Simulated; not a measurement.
# Sr2S2O6, PBE: a self-consistent calculation at fixed positions

Program: an electronic-structure code (development build), plane waves with its own PAW datasets. The cell is a known structure type with other elements put in, then strained and with its atoms displaced. It was generated, and needn't be a real material.

## Input

Lengths are in Å, energies in eV and positions fractional. Keys for the starting density, mixing and convergence are left out.

```yaml
crystal:
  lattice:
    - [6.438852, -0.000862, 0.001576]
    - [-0.000718, 5.365568, -0.000859]
    - [-1.305959, -0.000492, 4.165806]
  atoms:
    - { symbol: Sr, position: [0.70865, 0.254924, 0.369121] }
    - { symbol: Sr, position: [0.3032, 0.738633, 0.644868] }
    - { symbol: S, position: [0.156491, 0.265533, 0.064798] }
    - { symbol: S, position: [0.858494, 0.755064, 0.949943] }
    - { symbol: O, position: [0.114177, 0.246787, 0.668239] }
    - { symbol: O, position: [0.91495, 0.741929, 0.348086] }
    - { symbol: O, position: [0.324657, 0.489283, 0.158181] }
    - { symbol: O, position: [0.676078, 0.987802, 0.821939] }
    - { symbol: O, position: [0.673522, 0.519298, 0.836061] }
    - { symbol: O, position: [0.336821, 0.028961, 0.186702] }
kpoints:
  mp_grid: { grid: [3, 4, 4], shift: [0.5, 0.0, 0.5] }
magnetization:
  spin_polarized: false
scf:
  occupations: { method: fermi_dirac }
  lower_state_search: "off"
hamiltonian:
  pseudopotentials: { kind: paw }
  xc: pbe
basis:
  ecutwfc: 420
```

## Result

- Free energy: -12302.2801 eV per cell, -1230.2280 eV per atom (its zero depends on the PAW datasets)
- Energy extrapolated to zero smearing: -12302.2801 eV per cell
- Valence electrons: 68
- k-points at the start of the run: 24
- Spin: not polarised

Electrons near each atom are the smooth valence density's integral over a sphere (radii in Å: Sr 1.40, S 1.32, O 0.95). The spheres may overlap, only waves up to 11 Å⁻¹ are summed, and the values aren't ionic charges.

| Atom | Electrons |
|---|---|
| Sr 1 | 8.04 |
| Sr 2 | 8.06 |
| S 3 | 6.86 |
| S 4 | 6.50 |
| O 5 | 5.71 |
| O 6 | 5.71 |
| O 7 | 5.83 |
| O 8 | 5.71 |
| O 9 | 5.71 |
| O 10 | 5.71 |

Long-wave Fourier components of the smooth valence density, as its integral over the cell times exp(-iG·r), in electrons:

| h k l | d, Å | Re | Im |
|---|---|---|---|
| 1 0 0 | 6.144 | -0.57 | -0.75 |
| 0 1 0 | 5.366 | -1.24 | -0.31 |
| 0 0 1 | 4.166 | 2.70 | 0.35 |
| 1 0 -1 | 4.057 | 1.06 | 0.20 |
| 1 -1 0 | 4.042 | 1.30 | 0.13 |
| 1 1 0 | 4.041 | -1.97 | 1.19 |
| 0 1 -1 | 3.291 | 2.85 | -0.14 |
| 0 1 1 | 3.290 | -4.60 | 0.10 |
| 1 1 -1 | 3.236 | -15.4 | -0.11 |
| 1 -1 -1 | 3.236 | 17.5 | -0.07 |
| 2 0 0 | 3.072 | -16.5 | 0.52 |
| 1 0 1 | 3.051 | -7.55 | -0.50 |
| 2 0 -1 | 2.925 | -16.7 | 1.36 |
| 0 2 0 | 2.683 | -3.94 | -1.70 |

This state isn't known to be the ground state.
